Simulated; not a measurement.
# Pt10Ce2, r2SCAN +U: a self-consistent calculation at fixed positions

Program: an electronic-structure code (development build), plane waves with its own PAW datasets. The cell is a known structure type with other elements put in, at an estimated volume. It was generated, and needn't be a real material.

## Input

Lengths are in Å, energies in eV and positions fractional. Keys for the starting density, mixing and convergence are left out.

```yaml
crystal:
  lattice:
    - [2.65928019, 4.60600705, 4.36945693]
    - [-2.65928019, 4.60600705, 0.0]
    - [2.65928019, 4.60600705, -4.36945693]
  atoms:
    - { symbol: Pt, position: [0.16665, 0.3334, 0.16665] }
    - { symbol: Pt, position: [0.66665, 0.3334, 0.66665] }
    - { symbol: Pt, position: [0.3333, 0.6667, 0.3333] }
    - { symbol: Pt, position: [0.8333, 0.6667, 0.8333] }
    - { symbol: Pt, position: [0.0, 0.5, 0.5] }
    - { symbol: Pt, position: [0.5, 0.5, 0.0] }
    - { symbol: Pt, position: [0.0, 0.0, 0.5] }
    - { symbol: Pt, position: [0.5, 0.0, 0.0] }
    - { symbol: Pt, position: [0.25, 0.5, 0.75] }
    - { symbol: Pt, position: [0.75, 0.5, 0.25] }
    - { symbol: Ce, position: [0.0, 0.0, 0.0] }
    - { symbol: Ce, position: [0.5, 0.0, 0.5] }
kpoints:
  mp_grid: { grid: [3, 4, 3], shift: [0.5, 0.0, 0.5] }
magnetization:
  spin_polarized: true
scf:
  occupations: { method: gaussian, width: 0.0478 }
hamiltonian:
  pseudopotentials: { kind: paw }
  xc: r2scan
  hubbard:
    projectors: all-electron-ortho-atomic
    sites: [{ species: Ce, l: f, u: 7.17, j: 0.46 }]
basis:
  ecutwfc: 500
```

## Result

- Free energy: -138555.4709 eV per cell, -11546.2892 eV per atom (its zero depends on the PAW datasets)
- Energy extrapolated to zero smearing: -138555.4665 eV per cell
- Valence electrons: 204
- k-points at the start of the run: 14
- Spin: collinear

Electrons near each atom are the smooth valence density's integral over a sphere (radii in Å: Pt 1.40, Ce 1.40). The spheres may overlap, only waves up to 11 Å⁻¹ are summed, and the values aren't ionic charges. The spin moments are the program's own, from other spheres that don't overlap.

| Atom | Electrons | Spin moment, μB |
|---|---|---|
| Pt 1 | 17.23 | -0.01 |
| Pt 2 | 17.23 | -0.01 |
| Pt 3 | 17.23 | -0.01 |
| Pt 4 | 17.23 | -0.01 |
| Pt 5 | 17.25 | -0.01 |
| Pt 6 | 17.25 | -0.01 |
| Pt 7 | 17.25 | -0.01 |
| Pt 8 | 17.25 | -0.01 |
| Pt 9 | 17.25 | -0.01 |
| Pt 10 | 17.25 | -0.01 |
| Ce 11 | 9.26 | 1.00 |
| Ce 12 | 9.26 | 1.00 |

Long-wave Fourier components of the smooth valence density, as its integral over the cell times exp(-iG·r), in electrons:

| h k l | d, Å | Re | Im |
|---|---|---|---|
| 0 1 0 | 4.606 | -42.3 | 0.01 |
| 1 0 1 | 4.606 | -42.3 | -0.01 |
| 1 1 1 | 4.606 | -42.3 | 0.00 |
| 1 0 -1 | 4.370 | -13.2 | 0.00 |
| 0 0 2 | 3.170 | 9.88 | -0.01 |
| 1 1 -1 | 3.170 | 9.86 | 0.01 |
| 1 -1 -1 | 3.170 | 9.86 | -0.01 |
| 2 0 0 | 3.170 | 9.88 | -0.01 |
| 0 1 2 | 3.170 | 9.86 | 0.00 |
| 2 1 0 | 3.170 | 9.86 | 0.00 |
| 1 -1 1 | 2.659 | 25.9 | 0.02 |
| 2 1 2 | 2.659 | 25.9 | 0.01 |
| 1 2 1 | 2.659 | 26.0 | -0.01 |
| 0 2 0 | 2.303 | 36.8 | 0.01 |

This state isn't known to be the ground state. An open f shell has many self-consistent states, and a run often ends in a higher one.
